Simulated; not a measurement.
# SnHgK2Se4, revPBE with spin-orbit coupling: a self-consistent calculation at fixed positions

Program: an electronic-structure code (development build), plane waves with its own PAW datasets. The cell is a known structure type with other elements put in, at an estimated volume, with no exact symmetry. It was generated, and needn't be a real material.

## Input

Lengths are in Å, energies in eV and positions fractional. Keys for the starting density, mixing and convergence are left out.

```yaml
crystal:
  lattice:
    - [-4.17936776, 4.0294711, 3.442863]
    - [4.17102506, -4.00923553, 3.40968528]
    - [4.01875488, 3.84862265, -3.41937042]
  atoms:
    - { symbol: Sn, position: [0.506397, 0.512889, 0.010772] }
    - { symbol: Hg, position: [0.000642, 0.986538, 0.993537] }
    - { symbol: K, position: [0.493495, 0.005877, 0.507948] }
    - { symbol: K, position: [0.006518, 0.509738, 0.505335] }
    - { symbol: Se, position: [0.568681, 0.558555, 0.656347] }
    - { symbol: Se, position: [0.430405, 0.084773, 0.998091] }
    - { symbol: Se, position: [0.902927, 0.905813, 0.344262] }
    - { symbol: Se, position: [0.110338, 0.442925, 0.001828] }
kpoints:
  mp_grid: { grid: [4, 4, 3], shift: [0.0, 0.0, 0.5] }
magnetization:
  noncollinear: true
  spin_orbit: true
scf:
  occupations: { method: fermi_dirac }
hamiltonian:
  pseudopotentials: { kind: paw_fr }
  xc: revpbe
basis:
  ecutwfc: 420
```

## Result

- Free energy: -44878.0933 eV per cell, -5609.7617 eV per atom (its zero depends on the PAW datasets)
- Energy extrapolated to zero smearing: -44878.0933 eV per cell
- Valence electrons: 116
- k-points at the start of the run: 26
- Spin: spinor wavefunctions, with every site's spin moment under 0.01 μB

Electrons near each atom are the smooth valence density's integral over a sphere (radii in Å: Sn 1.40, Hg 1.40, K 1.40, Se 1.40). The spheres may overlap, only waves up to 11 Å⁻¹ are summed, and the values aren't ionic charges.

| Atom | Electrons |
|---|---|
| Sn 1 | 12.39 |
| Hg 2 | 18.63 |
| K 3 | 7.83 |
| K 4 | 7.84 |
| Se 5 | 15.09 |
| Se 6 | 15.03 |
| Se 7 | 15.11 |
| Se 8 | 15.08 |

Long-wave Fourier components of the smooth valence density, as its integral over the cell times exp(-iG·r), in electrons:

| h k l | d, Å | Re | Im |
|---|---|---|---|
| 1 -1 0 | 5.791 | 27.6 | -1.82 |
| 0 0 1 | 5.564 | 26.7 | 0.57 |
| 1 0 -1 | 5.260 | 2.58 | -2.61 |
| 0 1 0 | 5.248 | 3.13 | 3.33 |
| 1 0 0 | 5.184 | 2.47 | -1.21 |
| 0 1 -1 | 5.154 | 3.00 | 1.62 |
| 1 -1 -1 | 4.092 | 8.57 | 1.14 |
| 1 -1 1 | 3.937 | 10.7 | -0.02 |
| 1 1 -1 | 3.426 | -12.4 | 0.24 |
| 2 -1 -1 | 3.257 | 7.90 | 28.8 |
| 1 -2 0 | 3.244 | 4.28 | -36.0 |
| 2 -1 0 | 3.198 | 7.57 | 34.0 |
| 1 -2 1 | 3.182 | 3.92 | -36.1 |
| 0 1 1 | 3.169 | 6.21 | -29.0 |

This state isn't known to be the ground state.
